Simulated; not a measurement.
# IYbBi2O4, PBE: a self-consistent calculation at fixed positions

Program: an electronic-structure code (development build), plane waves with its own PAW datasets. The cell is disordered. It was generated, and needn't be a real material.

## Input

Lengths are in Å, energies in eV and positions fractional. Keys for the starting density, mixing and convergence are left out.

```yaml
crystal:
  lattice:
    - [4.800416, -0.620509, -0.08772]
    - [0.267853, 5.125018, -0.026187]
    - [-0.364963, -0.595206, 5.868298]
  atoms:
    - { symbol: I, position: [0.698724, 0.026479, 0.925046] }
    - { symbol: Yb, position: [0.006357, 0.527086, 0.740255] }
    - { symbol: Bi, position: [0.541102, 0.538506, 0.106204] }
    - { symbol: Bi, position: [0.481329, 0.992729, 0.450691] }
    - { symbol: O, position: [0.047907, 0.647321, 0.205438] }
    - { symbol: O, position: [0.230589, 0.363523, 0.358145] }
    - { symbol: O, position: [0.187063, 0.987244, 0.001618] }
    - { symbol: O, position: [0.850914, 0.255069, 0.291848] }
kpoints:
  mp_grid: { grid: [4, 4, 3], shift: [0.0, 0.0, 0.0] }
magnetization:
  spin_polarized: false
scf:
  occupations: { method: fermi_dirac }
  lower_state_search: "off"
hamiltonian:
  pseudopotentials: { kind: paw }
  xc: pbe
basis:
  ecutwfc: 420
```

## Result

- Free energy: -48360.5305 eV per cell, -6045.0663 eV per atom (its zero depends on the PAW datasets)
- Energy extrapolated to zero smearing: -48360.4359 eV per cell
- Valence electrons: 95
- k-points at the start of the run: 26
- Spin: not polarised

Electrons near each atom are the smooth valence density's integral over a sphere (radii in Å: I 1.40, Yb 1.40, Bi 1.40, O 0.95). The spheres may overlap, only waves up to 11 Å⁻¹ are summed, and the values aren't ionic charges.

| Atom | Electrons |
|---|---|
| I 1 | 15.15 |
| Yb 2 | 21.93 |
| Bi 3 | 12.82 |
| Bi 4 | 12.74 |
| O 5 | 5.41 |
| O 6 | 5.43 |
| O 7 | 5.42 |
| O 8 | 5.46 |

Long-wave Fourier components of the smooth valence density, as its integral over the cell times exp(-iG·r), in electrons:

| h k l | d, Å | Re | Im |
|---|---|---|---|
| 0 0 1 | 5.858 | 11.8 | 1.10 |
| 0 1 0 | 5.083 | -7.73 | -0.23 |
| 1 0 0 | 4.813 | 4.82 | 5.90 |
| 0 1 -1 | 4.077 | 5.56 | 9.22 |
| 1 0 -1 | 3.864 | 4.18 | -7.36 |
| 1 -1 0 | 3.652 | -26.6 | 5.89 |
| 0 1 1 | 3.639 | -3.08 | 0.16 |
| 1 0 1 | 3.589 | -5.01 | 26.6 |
| 1 1 0 | 3.357 | -19.4 | 8.79 |
| 1 -1 1 | 3.135 | 10.6 | -16.0 |
| 1 1 -1 | 3.088 | 23.4 | 21.4 |
| 1 -1 -1 | 3.064 | 9.85 | 17.3 |
| 0 0 2 | 2.929 | -6.27 | 7.22 |
| 1 1 1 | 2.764 | 7.25 | -13.9 |

This state isn't known to be the ground state.
